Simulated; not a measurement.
# Pd3Y3In3, revPBE: a self-consistent calculation at fixed positions

Program: an electronic-structure code (development build), plane waves with its own PAW datasets. The cell is a known structure type with other elements put in, then strained and with its atoms displaced. It was generated, and needn't be a real material.

## Input

Lengths are in Å, energies in eV and positions fractional. Keys for the starting density, mixing and convergence are left out.

```yaml
crystal:
  lattice:
    - [3.790201, 6.52707, -0.092485]
    - [-3.717719, 6.485222, -0.154988]
    - [0.031752, -0.072582, 3.94026]
  atoms:
    - { symbol: Pd, position: [0.359888, 0.31652, 0.999556] }
    - { symbol: Pd, position: [0.623561, 0.674676, 0.028643] }
    - { symbol: "Y", position: [0.5326, 0.487707, 0.480283] }
    - { symbol: "Y", position: [0.435065, 0.005302, 0.497009] }
    - { symbol: "Y", position: [0.995442, 0.596862, 0.459379] }
    - { symbol: Pd, position: [0.989781, 0.033323, 0.439317] }
    - { symbol: In, position: [0.280182, 0.706337, 0.966311] }
    - { symbol: In, position: [0.719339, 0.041413, 0.977241] }
    - { symbol: In, position: [0.034311, 0.189765, 0.914237] }
kpoints:
  mp_grid: { grid: [3, 3, 5], shift: [0.5, 0.0, 0.5] }
magnetization:
  spin_polarized: false
scf:
  occupations: { method: gaussian, width: 0.0232 }
  lower_state_search: "off"
hamiltonian:
  pseudopotentials: { kind: paw }
  xc: revpbe
basis:
  ecutwfc: 420
```

## Result

- Free energy: -49309.8262 eV per cell, -5478.8696 eV per atom (its zero depends on the PAW datasets)
- Energy extrapolated to zero smearing: -49309.8257 eV per cell
- Valence electrons: 126
- k-points at the start of the run: 23
- Spin: not polarised

Electrons near each atom are the smooth valence density's integral over a sphere (radii in Å: Pd 1.40, Y 1.40, In 1.40). The spheres may overlap, only waves up to 11 Å⁻¹ are summed, and the values aren't ionic charges.

| Atom | Electrons |
|---|---|
| Pd 1 | 17.53 |
| Pd 2 | 17.53 |
| Y 3 | 9.16 |
| Y 4 | 8.97 |
| Y 5 | 8.76 |
| Pd 6 | 17.59 |
| In 7 | 11.87 |
| In 8 | 11.70 |
| In 9 | 11.81 |

Long-wave Fourier components of the smooth valence density, as the integral over the cell of the density times exp(-iG·r), in electrons:

| h k l | d, Å | Re | Im |
|---|---|---|---|
| 1 0 0 | 6.534 | -7.22 | -4.04 |
| 1 1 0 | 6.502 | 10.9 | -1.76 |
| 0 1 0 | 6.469 | 6.58 | -2.16 |
| 0 0 1 | 3.938 | 20.6 | -2.34 |
| 2 1 0 | 3.773 | 21.2 | -6.64 |
| 1 -1 0 | 3.753 | 27.2 | 15.4 |
| 1 2 0 | 3.735 | 21.1 | 2.61 |
| 1 1 -1 | 3.426 | -7.56 | 3.74 |
| 0 1 -1 | 3.414 | -13.9 | -2.11 |
| 1 0 -1 | 3.379 | -23.1 | -2.05 |
| 1 0 1 | 3.366 | -15.9 | -2.40 |
| 0 1 1 | 3.315 | -4.96 | -1.06 |
| 1 1 1 | 3.314 | -6.22 | 1.90 |
| 2 0 0 | 3.267 | 17.5 | 0.17 |

This state isn't known to be the ground state.
